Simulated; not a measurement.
# B2I6, BLYP: a self-consistent calculation at fixed positions

Program: an electronic-structure code (development build), plane waves with its own PAW datasets. The cell is a slab in vacuum. It was generated, and needn't be a real material.

## Input

Lengths are in Å, energies in eV and positions fractional. Keys for the starting density, mixing and convergence are left out.

```yaml
crystal:
  lattice:
    - [11.905816, 0.0, 0.0]
    - [0.06547, 7.140661, 0.0]
    - [0.0, 0.0, 19.87299688]
  atoms:
    - { symbol: B, position: [0.415516, 0.284436, 0.49748488] }
    - { symbol: B, position: [0.083664, 0.747877, 0.50318232] }
    - { symbol: I, position: [0.567917, 0.249791, 0.54304711] }
    - { symbol: I, position: [0.242838, 0.743368, 0.4432931] }
    - { symbol: I, position: [0.910683, 0.252789, 0.57228394] }
    - { symbol: I, position: [0.917107, 0.756039, 0.4489637] }
    - { symbol: I, position: [0.275685, 0.243305, 0.55743418] }
    - { symbol: I, position: [0.580908, 0.75989, 0.42771606] }
kpoints:
  mp_grid: { grid: [2, 3, 1], shift: [0.5, 0.5, 0.0] }
magnetization:
  spin_polarized: false
scf:
  occupations: { method: fermi_dirac }
  lower_state_search: "off"
hamiltonian:
  pseudopotentials: { kind: paw }
  xc: blyp
efield:
  axis: 3
  dipole_correction: true
  amplitude: 0.275
basis:
  ecutwfc: 420
```

## Result

- Free energy: -45492.0222 eV per cell, -5686.5028 eV per atom (its zero depends on the PAW datasets)
- Energy extrapolated to zero smearing: -45491.7910 eV per cell
- Valence electrons: 108
- k-points at the start of the run: 3
- Spin: not polarised

Electrons near each atom are the smooth valence density's integral over a sphere (radii in Å: B 1.15, I 1.40). The spheres may overlap, only waves up to 11 Å⁻¹ are summed, and the values aren't ionic charges.

| Atom | Electrons |
|---|---|
| B 1 | 2.64 |
| B 2 | 2.26 |
| I 3 | 15.12 |
| I 4 | 15.04 |
| I 5 | 14.96 |
| I 6 | 15.01 |
| I 7 | 15.12 |
| I 8 | 14.98 |

Long-wave Fourier components of the smooth valence density, as its integral over the cell times exp(-iG·r), in electrons:

| h k l | d, Å | Re | Im |
|---|---|---|---|
| 0 0 1 | 19.873 | -99.4 | -0.89 |
| 1 0 0 | 11.905 | -2.99 | -3.45 |
| 1 0 1 | 10.213 | 3.38 | 6.65 |
| 1 0 -1 | 10.213 | 2.54 | 0.77 |
| 0 0 2 | 9.937 | 76.0 | 1.42 |
| 1 0 2 | 7.629 | -3.61 | -8.30 |
| 1 0 -2 | 7.629 | -2.15 | -0.27 |
| 0 1 0 | 7.141 | 0.70 | 0.18 |
| 0 1 1 | 6.720 | 31.8 | -0.21 |
| 0 1 -1 | 6.720 | -33.0 | 0.33 |
| 0 0 3 | 6.624 | -44.2 | -1.44 |
| 1 1 0 | 6.149 | -0.62 | 8.36 |
| 1 -1 0 | 6.099 | 0.05 | -6.62 |
| 2 0 0 | 5.953 | 5.15 | 5.67 |

This state isn't known to be the ground state.
